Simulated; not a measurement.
# PbF2, a composed functional: a self-consistent calculation at fixed positions

Program: an electronic-structure code (development build), plane waves with its own PAW datasets. The cell is strained, with displaced atoms. It was generated, and needn't be a real material.

## Input

Lengths are in Å, energies in eV and positions fractional. Keys for the starting density, mixing and convergence are left out.

```yaml
crystal:
  lattice:
    - [0.023098, 2.99719, 2.988505]
    - [2.974561, -0.005687, 3.01729]
    - [2.986864, 3.038278, -0.01799]
  atoms:
    - { symbol: Pb, position: [0.979399, 0.97993, 0.045074] }
    - { symbol: F, position: [0.255764, 0.247988, 0.245565] }
    - { symbol: F, position: [0.750428, 0.745681, 0.789977] }
kpoints:
  mp_grid: { grid: [5, 5, 5], shift: [0.5, 0.0, 0.0] }
magnetization:
  spin_polarized: false
scf:
  occupations: { method: fermi_dirac, width: 0.0107 }
  lower_state_search: "off"
hamiltonian:
  pseudopotentials: { kind: paw }
  xc:
    exchange: { pbe: { weight: 1.0, kappa: 0.755, mu: 0.2794 } }
    correlation: pbe
basis:
  ecutwfc: 420
```

## Result

- Free energy: -13631.0444 eV per cell, -4543.6815 eV per atom (its zero depends on the PAW datasets)
- Energy extrapolated to zero smearing: -13631.0444 eV per cell
- Valence electrons: 28
- k-points at the start of the run: 63
- Spin: not polarised

Electrons near each atom are the smooth valence density's integral over a sphere (radii in Å: Pb 1.40, F 0.96). The spheres may overlap, only waves up to 11 Å⁻¹ are summed, and the values aren't ionic charges.

| Atom | Electrons |
|---|---|
| Pb 1 | 11.72 |
| F 2 | 6.68 |
| F 3 | 6.67 |

Long-wave Fourier components of the smooth valence density, as its integral over the cell times exp(-iG·r), in electrons:

| h k l | d, Å | Re | Im |
|---|---|---|---|
| 0 0 1 | 3.492 | 9.85 | -2.55 |
| 0 1 0 | 3.473 | 8.35 | 1.05 |
| 1 1 1 | 3.464 | 7.12 | -0.10 |
| 1 0 0 | 3.429 | 8.15 | 1.07 |
| 1 0 1 | 3.020 | -3.53 | 0.29 |
| 1 1 0 | 3.012 | -3.85 | 1.88 |
| 0 1 1 | 2.969 | -3.58 | -0.15 |
| 0 1 -1 | 2.149 | 12.9 | 3.07 |
| 1 1 2 | 2.130 | 12.6 | -3.31 |
| 1 2 1 | 2.118 | 13.2 | -0.30 |
| 2 1 1 | 2.116 | 13.1 | -0.62 |
| 1 0 -1 | 2.110 | 12.7 | 2.67 |
| 1 -1 0 | 2.105 | 13.2 | -0.32 |
| 1 0 2 | 1.831 | 1.53 | -1.11 |

This state isn't known to be the ground state.
